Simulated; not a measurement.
# Cd4Lu, r2SCAN: a self-consistent calculation at fixed positions

Program: an electronic-structure code (development build), plane waves with its own PAW datasets. The cell is a known structure type with other elements put in, at an estimated volume. It was generated, and needn't be a real material.

## Input

Lengths are in Å, energies in eV and positions fractional. Keys for the starting density, mixing and convergence are left out.

```yaml
crystal:
  lattice:
    - [0.0, 0.0, 4.426556]
    - [3.550102, -3.550102, 2.213278]
    - [3.550102, 3.550102, -2.213278]
  atoms:
    - { symbol: Cd, position: [0.4, 0.8, 0.6] }
    - { symbol: Cd, position: [0.2, 0.4, 0.8] }
    - { symbol: Cd, position: [0.6, 0.2, 0.4] }
    - { symbol: Cd, position: [0.8, 0.6, 0.2] }
    - { symbol: Lu, position: [0.0, 0.0, 0.0] }
kpoints:
  mp_grid: { grid: [5, 4, 4], shift: [0.0, 0.5, 0.5] }
magnetization:
  spin_polarized: false
scf:
  occupations: { method: fermi_dirac }
  lower_state_search: "off"
hamiltonian:
  pseudopotentials: { kind: paw }
  xc: r2scan
basis:
  ecutwfc: 500
```

## Result

- Free energy: -47816.8878 eV per cell, -9563.3776 eV per atom (its zero depends on the PAW datasets)
- Energy extrapolated to zero smearing: -47816.8399 eV per cell
- Valence electrons: 105
- k-points at the start of the run: 40
- Spin: not polarised

Electrons near each atom are the smooth valence density's integral over a sphere (radii in Å: Cd 1.40, Lu 1.40). The spheres may overlap, only waves up to 11 Å⁻¹ are summed, and the values aren't ionic charges.

| Atom | Electrons |
|---|---|
| Cd 1 | 18.80 |
| Cd 2 | 18.80 |
| Cd 3 | 18.80 |
| Cd 4 | 18.80 |
| Lu 5 | 22.81 |

Long-wave Fourier components of the smooth valence density, as its integral over the cell times exp(-iG·r), in electrons:

| h k l | d, Å | Re | Im |
|---|---|---|---|
| 0 1 0 | 5.021 | 4.20 | 0.00 |
| 0 0 1 | 5.021 | 4.20 | 0.00 |
| 1 0 0 | 3.756 | 3.83 | 0.00 |
| 1 0 -1 | 3.756 | 3.83 | 0.00 |
| 1 1 0 | 3.756 | 3.83 | 0.00 |
| 1 1 -1 | 3.756 | 3.83 | 0.00 |
| 0 1 1 | 3.550 | 3.78 | 0.00 |
| 0 1 -1 | 3.550 | 3.78 | 0.00 |
| 1 0 1 | 2.580 | 63.5 | 0.00 |
| 1 1 1 | 2.580 | 3.53 | 0.00 |
| 1 -1 0 | 2.580 | 3.53 | 0.00 |
| 1 -1 -1 | 2.580 | 63.5 | 0.00 |
| 1 0 -2 | 2.580 | 3.51 | 0.00 |
| 1 2 0 | 2.580 | 63.5 | 0.00 |

This state isn't known to be the ground state.
